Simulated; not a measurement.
# Cd2Cu2F8, PBE: a self-consistent calculation at fixed positions

Program: an electronic-structure code (development build), plane waves with its own PAW datasets. The cell is strained, with displaced atoms. It was generated, and needn't be a real material.

## Input

Lengths are in Å, energies in eV and positions fractional. Keys for the starting density, mixing and convergence are left out.

```yaml
crystal:
  lattice:
    - [0.075469, 5.213262, 0.002134]
    - [5.246909, 0.075469, -0.052934]
    - [2.712454, 2.642299, -5.111859]
  atoms:
    - { symbol: Cd, position: [0.239365, 0.256408, 0.496626] }
    - { symbol: Cd, position: [0.759176, 0.750591, 0.51789] }
    - { symbol: Cu, position: [0.477952, 0.021295, 0.009063], spin: 1.0 }
    - { symbol: Cu, position: [0.031683, 0.514034, 0.983159], spin: 1.0 }
    - { symbol: F, position: [0.812416, 0.294741, 0.745302] }
    - { symbol: F, position: [0.354505, 0.446999, 0.745874] }
    - { symbol: F, position: [0.449989, 0.944895, 0.747885] }
    - { symbol: F, position: [0.916684, 0.791365, 0.784103] }
    - { symbol: F, position: [0.695356, 0.549145, 0.236361] }
    - { symbol: F, position: [0.215704, 0.685042, 0.232592] }
    - { symbol: F, position: [0.040835, 0.157463, 0.256458] }
    - { symbol: F, position: [0.544215, 0.060132, 0.267675] }
kpoints:
  mp_grid: { grid: [4, 4, 4], shift: [0.5, 0.0, 0.0] }
magnetization:
  spin_polarized: true
scf:
  occupations: { method: gaussian, width: 0.0306 }
hamiltonian:
  pseudopotentials: { kind: paw }
  xc: pbe
basis:
  ecutwfc: 420
```

## Result

- Free energy: -36224.7296 eV per cell, -3018.7275 eV per atom (its zero depends on the PAW datasets)
- Energy extrapolated to zero smearing: -36224.7296 eV per cell
- Valence electrons: 134
- k-points at the start of the run: 32
- Spin: collinear
- Total spin moment of the cell: about 2.0 μB

Electrons near each atom are the smooth valence density's integral over a sphere (radii in Å: Cd 1.40, Cu 1.40, F 0.96). The spheres may overlap, only waves up to 11 Å⁻¹ are summed, and the values aren't ionic charges. The spin moments are the program's own, from other spheres that don't overlap.

| Atom | Electrons | Spin moment, μB |
|---|---|---|
| Cd 1 | 18.62 | 0.01 |
| Cd 2 | 18.70 | 0.01 |
| Cu 3 | 19.17 | 0.70 |
| Cu 4 | 19.39 | 0.68 |
| F 5 | 6.74 | 0.06 |
| F 6 | 6.73 | 0.06 |
| F 7 | 6.72 | 0.07 |
| F 8 | 6.78 | 0.08 |
| F 9 | 6.71 | 0.09 |
| F 10 | 6.75 | 0.07 |
| F 11 | 6.73 | 0.05 |
| F 12 | 6.72 | 0.07 |

Long-wave Fourier components of the smooth valence density, as its integral over the cell times exp(-iG·r), in electrons:

| h k l | d, Å | Re | Im |
|---|---|---|---|
| 0 0 1 | 5.086 | 1.08 | 2.27 |
| 0 1 1 | 4.700 | -2.92 | -1.50 |
| 1 0 0 | 4.641 | -0.90 | -3.52 |
| 1 0 1 | 4.636 | -4.59 | -3.74 |
| 0 1 0 | 4.623 | -0.02 | -0.49 |
| 1 1 1 | 3.751 | -8.88 | 0.76 |
| 1 -1 0 | 3.644 | -6.95 | -1.99 |
| 1 1 2 | 3.039 | -60.5 | 3.89 |
| 1 1 0 | 2.999 | -52.8 | 4.01 |
| 1 -1 -1 | 2.983 | -53.1 | -5.52 |
| 1 -1 1 | 2.942 | -53.6 | -2.91 |
| 0 1 2 | 2.874 | 1.88 | -1.78 |
| 1 0 -1 | 2.844 | 2.84 | -5.51 |
| 1 0 2 | 2.840 | 6.09 | -0.56 |

This state isn't known to be the ground state.
